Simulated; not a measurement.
# C2Ir, revPBE0: a self-consistent calculation at fixed positions

Program: an electronic-structure code (development build), plane waves with its own PAW datasets. The system is an isolated atom, molecule or cluster in a periodic box.

## Input

Lengths are in Å, energies in eV and positions fractional. Keys for the starting density, mixing and convergence are left out.

```yaml
crystal:
  lattice:
    - [10.20993, 0.0, 0.0]
    - [0.0, 13.987727, 0.0]
    - [0.0, 0.0, 10.627003]
  atoms:
    - { symbol: C, position: [0.522531508, 0.348514088, 0.458729495] }
    - { symbol: C, position: [0.477468492, 0.651485912, 0.541270505] }
    - { symbol: Ir, position: [0.501031349, 0.500041493, 0.507549499], spin: 1 }
kpoints:
  mp_grid: { grid: [1, 1, 1], shift: [0, 0, 0] }
magnetization:
  spin_polarized: true
scf:
  occupations: { method: gaussian, width: 0.0318 }
hamiltonian:
  pseudopotentials: { kind: paw }
  xc: revpbe0
basis:
  ecutwfc: 420
```

## Result

- Free energy: -12429.7415 eV per cell, -4143.2472 eV per atom (its zero depends on the PAW datasets)
- Valence electrons: 25
- k-points at the start of the run: 1
- Spin: collinear
- Total spin moment of the cell: about -1.0 μB

Electrons near each atom are the smooth valence density's integral over a sphere (radii in Å: C 1.06, Ir 1.40). The spheres may overlap, only waves up to 11 Å⁻¹ are summed, and the values aren't ionic charges. The spin moments are the program's own, from other spheres that don't overlap.

| Atom | Electrons | Spin moment, μB |
|---|---|---|
| C 1 | 3.10 | -1.20 |
| C 2 | 3.11 | -1.05 |
| Ir 3 | 15.43 | 1.59 |

Long-wave Fourier components of the smooth valence density, as its integral over the cell times exp(-iG·r), in electrons:

| h k l | d, Å | Re | Im |
|---|---|---|---|
| 0 1 0 | 13.988 | -20.9 | 0.01 |
| 0 0 1 | 10.627 | -23.5 | 0.73 |
| 1 0 0 | 10.210 | -23.6 | 0.10 |
| 0 1 1 | 8.462 | 18.1 | -0.72 |
| 0 1 -1 | 8.462 | 21.3 | 0.71 |
| 1 1 0 | 8.247 | 20.6 | -0.11 |
| 1 -1 0 | 8.247 | 18.9 | -0.09 |
| 1 0 1 | 7.362 | 22.5 | -0.80 |
| 1 0 -1 | 7.362 | 22.0 | 0.61 |
| 0 2 0 | 6.994 | 12.5 | 0.00 |
| 1 1 1 | 6.515 | -18.2 | 0.79 |
| 1 1 -1 | 6.515 | -20.9 | -0.58 |
| 1 -1 1 | 6.515 | -19.5 | 0.77 |
| 1 -1 -1 | 6.515 | -16.2 | -0.60 |

This state isn't known to be the ground state.
